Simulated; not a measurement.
# Si8C7B, r2SCAN: a self-consistent calculation at fixed positions

Program: an electronic-structure code (development build), plane waves with its own PAW datasets. The cell is a crystal's, with a point defect. It was generated, and needn't be a real material.

## Input

Lengths are in Å, energies in eV and positions fractional. Keys for the starting density, mixing and convergence are left out.

```yaml
crystal:
  lattice:
    - [0.0, 4.40168139, 4.40168139]
    - [4.40168139, 0.0, 4.40168139]
    - [4.40168139, 4.40168139, 0.0]
  atoms:
    - { symbol: Si, position: [0.0, 0.0, 0.0] }
    - { symbol: Si, position: [0.0, 0.0, 0.5] }
    - { symbol: Si, position: [0.0, 0.5, 0.0] }
    - { symbol: Si, position: [0.0, 0.5, 0.5] }
    - { symbol: Si, position: [0.5, 0.0, 0.0] }
    - { symbol: Si, position: [0.5, 0.0, 0.5] }
    - { symbol: Si, position: [0.5, 0.5, 0.0] }
    - { symbol: Si, position: [0.5, 0.5, 0.5] }
    - { symbol: C, position: [0.125, 0.125, 0.125] }
    - { symbol: C, position: [0.125, 0.125, 0.625] }
    - { symbol: C, position: [0.125, 0.625, 0.125] }
    - { symbol: C, position: [0.125, 0.625, 0.625] }
    - { symbol: C, position: [0.625, 0.125, 0.125] }
    - { symbol: C, position: [0.625, 0.125, 0.625] }
    - { symbol: C, position: [0.625, 0.625, 0.125] }
    - { symbol: B, position: [0.625, 0.625, 0.625], spin: 1.0 }
kpoints:
  mp_grid: { grid: [4, 4, 4], shift: [0.0, 0.0, 0.0] }
magnetization:
  spin_polarized: true
scf:
  occupations: { method: fermi_dirac }
hamiltonian:
  pseudopotentials: { kind: paw }
  xc: r2scan
basis:
  ecutwfc: 500
```

## Result

- Free energy: -7033.2217 eV per cell, -439.5764 eV per atom (its zero depends on the PAW datasets)
- Energy extrapolated to zero smearing: -7033.1768 eV per cell
- Valence electrons: 63
- k-points at the start of the run: 8
- Spin: collinear, with every site's spin moment under 0.01 μB

Electrons near each atom are the smooth valence density's integral over a sphere (radii in Å: Si 1.40, C 1.06, B 1.15). The spheres may overlap, only waves up to 11 Å⁻¹ are summed, and the values aren't ionic charges.

| Atom | Electrons |
|---|---|
| Si 1 | 4.39 |
| Si 2 | 4.39 |
| Si 3 | 4.39 |
| Si 4 | 4.39 |
| Si 5 | 4.39 |
| Si 6 | 4.39 |
| Si 7 | 4.39 |
| Si 8 | 4.39 |
| C 9 | 4.22 |
| C 10 | 4.21 |
| C 11 | 4.21 |
| C 12 | 4.21 |
| C 13 | 4.21 |
| C 14 | 4.21 |
| C 15 | 4.21 |
| B 16 | 3.60 |

Long-wave Fourier components of the smooth valence density, as its integral over the cell times exp(-iG·r), in electrons:

| h k l | d, Å | Re | Im |
|---|---|---|---|
| 0 0 1 | 5.083 | 0.63 | -0.64 |
| 0 1 0 | 5.083 | 0.63 | -0.64 |
| 1 0 0 | 5.083 | 0.63 | -0.64 |
| 1 1 1 | 5.083 | -0.63 | -0.64 |
| 0 1 1 | 4.402 | 0.00 | 0.90 |
| 1 0 1 | 4.402 | 0.00 | 0.90 |
| 1 1 0 | 4.402 | 0.00 | 0.90 |
| 0 1 -1 | 3.112 | -0.88 | 0.00 |
| 1 0 -1 | 3.112 | -0.88 | 0.00 |
| 1 1 2 | 3.112 | 0.88 | 0.00 |
| 1 2 1 | 3.112 | 0.88 | 0.00 |
| 1 -1 0 | 3.112 | -0.88 | 0.00 |
| 2 1 1 | 3.112 | 0.88 | 0.00 |
| 1 1 -1 | 2.654 | 0.63 | -0.62 |

This state isn't known to be the ground state.
